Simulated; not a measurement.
# SiCu3, a composed functional: a self-consistent calculation at fixed positions

Program: an electronic-structure code (development build), plane waves with its own PAW datasets. The cell is a known structure type with other elements put in, at an estimated volume. It was generated, and needn't be a real material.

## Input

Lengths are in Å, energies in eV and positions fractional. Keys for the starting density, mixing and convergence are left out.

```yaml
crystal:
  lattice:
    - [3.70364534, 0.0, 0.0]
    - [0.0, 3.70364534, 0.0]
    - [0.0, 0.0, 3.70364534]
  atoms:
    - { symbol: Si, position: [0.0, 0.0, 0.0], spin: 0.0 }
    - { symbol: Cu, position: [0.0, 0.5, 0.5], spin: 1.0 }
    - { symbol: Cu, position: [0.5, 0.0, 0.5], spin: 1.0 }
    - { symbol: Cu, position: [0.5, 0.5, 0.0], spin: 1.0 }
kpoints:
  mp_grid: { grid: [3, 3, 3], shift: [0, 0, 0] }
magnetization:
  spin_polarized: true
scf:
  occupations: { method: methfessel_paxton, width: 0.1028 }
  lower_state_search: full
hamiltonian:
  pseudopotentials: { kind: paw }
  xc:
    exchange: pbe
    correlation: pbe
    exx: { coeff: 0.32, omega: 0.109 }
basis:
  ecutwfc: 420
```

## Result

The hybrid ran on the mesh above. Its free energy and density were then corrected to a 5×5×5 mesh, by adding the change that a PBE run showed between the two meshes.

- Free energy: -20508.2983 eV per cell, -5127.0746 eV per atom (its zero depends on the PAW datasets)
- Valence electrons: 61
- Spin: collinear
- Total spin moment of the cell: about 0.8 μB

Electrons near each atom are the smooth valence density's integral over a sphere (radii in Å: Si 1.40, Cu 1.40). The spheres may overlap, only waves up to 11 Å⁻¹ are summed, and the values aren't ionic charges. The spin moments are the program's own, from other spheres that don't overlap.

| Atom | Electrons | Spin moment, μB |
|---|---|---|
| Si 1 | 3.28 | 0.19 |
| Cu 2 | 18.76 | 0.11 |
| Cu 3 | 18.76 | 0.10 |
| Cu 4 | 18.76 | 0.10 |

Long-wave Fourier components of the smooth valence density, as the integral over the cell of the density times exp(-iG·r), in electrons:

| h k l | d, Å | Re | Im |
|---|---|---|---|
| 0 0 1 | 3.704 | -14.2 | 0.00 |
| 0 1 0 | 3.704 | -14.2 | 0.00 |
| 1 0 0 | 3.704 | -14.2 | 0.00 |
| 0 1 1 | 2.619 | -13.0 | 0.00 |
| 0 1 -1 | 2.619 | -13.0 | 0.00 |
| 1 0 1 | 2.619 | -13.0 | 0.00 |
| 1 0 -1 | 2.619 | -13.0 | 0.00 |
| 1 1 0 | 2.619 | -13.0 | 0.00 |
| 1 -1 0 | 2.619 | -13.0 | 0.00 |
| 1 1 1 | 2.138 | 36.1 | 0.00 |
| 1 1 -1 | 2.138 | 36.1 | 0.00 |
| 1 -1 1 | 2.138 | 36.1 | 0.00 |
| 1 -1 -1 | 2.138 | 36.1 | 0.00 |
| 0 0 2 | 1.852 | 32.0 | 0.00 |

This state isn't known to be the ground state. The atoms' spin moments are those before the correction to the finer mesh.
